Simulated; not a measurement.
# Mg4La2, HSE06: a self-consistent calculation at fixed positions

Program: an electronic-structure code (development build), plane waves with its own PAW datasets. The cell is a crystal's, with a point defect. It was generated, and needn't be a real material.

## Input

Lengths are in Å, energies in eV and positions fractional. Keys for the starting density, mixing and convergence are left out.

```yaml
crystal:
  lattice:
    - [-0.181128, 4.314579, 4.485373]
    - [4.187298, -0.03141, 4.335655]
    - [4.323703, 4.301265, -0.167815]
  atoms:
    - { symbol: Mg, position: [0.707164, 0.638135, 0.576177] }
    - { symbol: Mg, position: [0.077154, 0.667446, 0.681726] }
    - { symbol: La, position: [0.636232, 0.621803, 0.110646] }
    - { symbol: Mg, position: [0.666472, 0.098363, 0.628201] }
    - { symbol: La, position: [0.017852, 0.006491, 0.979806] }
    - { symbol: Mg, position: [0.22307, 0.22916, 0.218423] }
kpoints:
  mp_grid: { grid: [2, 2, 2], shift: [0, 0, 0] }
magnetization:
  spin_polarized: false
scf:
  occupations: { method: gaussian, width: 0.2677 }
hamiltonian:
  pseudopotentials: { kind: paw }
  xc: hse06
basis:
  ecutwfc: 420
```

## Result

The hybrid ran on the mesh above. Its free energy and density were then corrected to a 4×4×4 mesh, by adding the change that a PBE run showed between the two meshes.

- Free energy: -20203.7182 eV per cell, -3367.2864 eV per atom (its zero depends on the PAW datasets)
- Valence electrons: 62
- k-points at the start of the run: 8
- Spin: not polarised

Electrons near each atom are the smooth valence density's integral over a sphere (radii in Å: Mg 1.40, La 1.40). The spheres may overlap, only waves up to 11 Å⁻¹ are summed, and the values aren't ionic charges.

| Atom | Electrons |
|---|---|
| Mg 1 | 9.00 |
| Mg 2 | 9.08 |
| La 3 | 8.34 |
| Mg 4 | 9.02 |
| La 5 | 8.19 |
| Mg 6 | 8.80 |

Long-wave Fourier components of the smooth valence density, as its integral over the cell times exp(-iG·r), in electrons:

| h k l | d, Å | Re | Im |
|---|---|---|---|
| 1 0 0 | 5.193 | 5.03 | 8.22 |
| 0 0 1 | 5.171 | -2.30 | 5.82 |
| 0 1 0 | 4.967 | 0.30 | 5.32 |
| 1 1 1 | 4.919 | -8.71 | -3.09 |
| 1 1 0 | 4.486 | -6.05 | -0.42 |
| 0 1 1 | 4.338 | -6.35 | -2.25 |
| 1 0 1 | 4.323 | -4.93 | -4.12 |
| 1 0 -1 | 3.236 | 13.7 | -12.2 |
| 0 1 -1 | 3.120 | 14.0 | -4.31 |
| 2 1 1 | 3.106 | 8.36 | 6.45 |
| 1 -1 0 | 3.078 | 9.19 | -4.30 |
| 1 1 2 | 3.046 | 10.9 | -1.04 |
| 1 2 1 | 3.012 | 5.75 | 2.36 |
| 1 1 -1 | 2.743 | 17.4 | -11.2 |

This state isn't known to be the ground state.
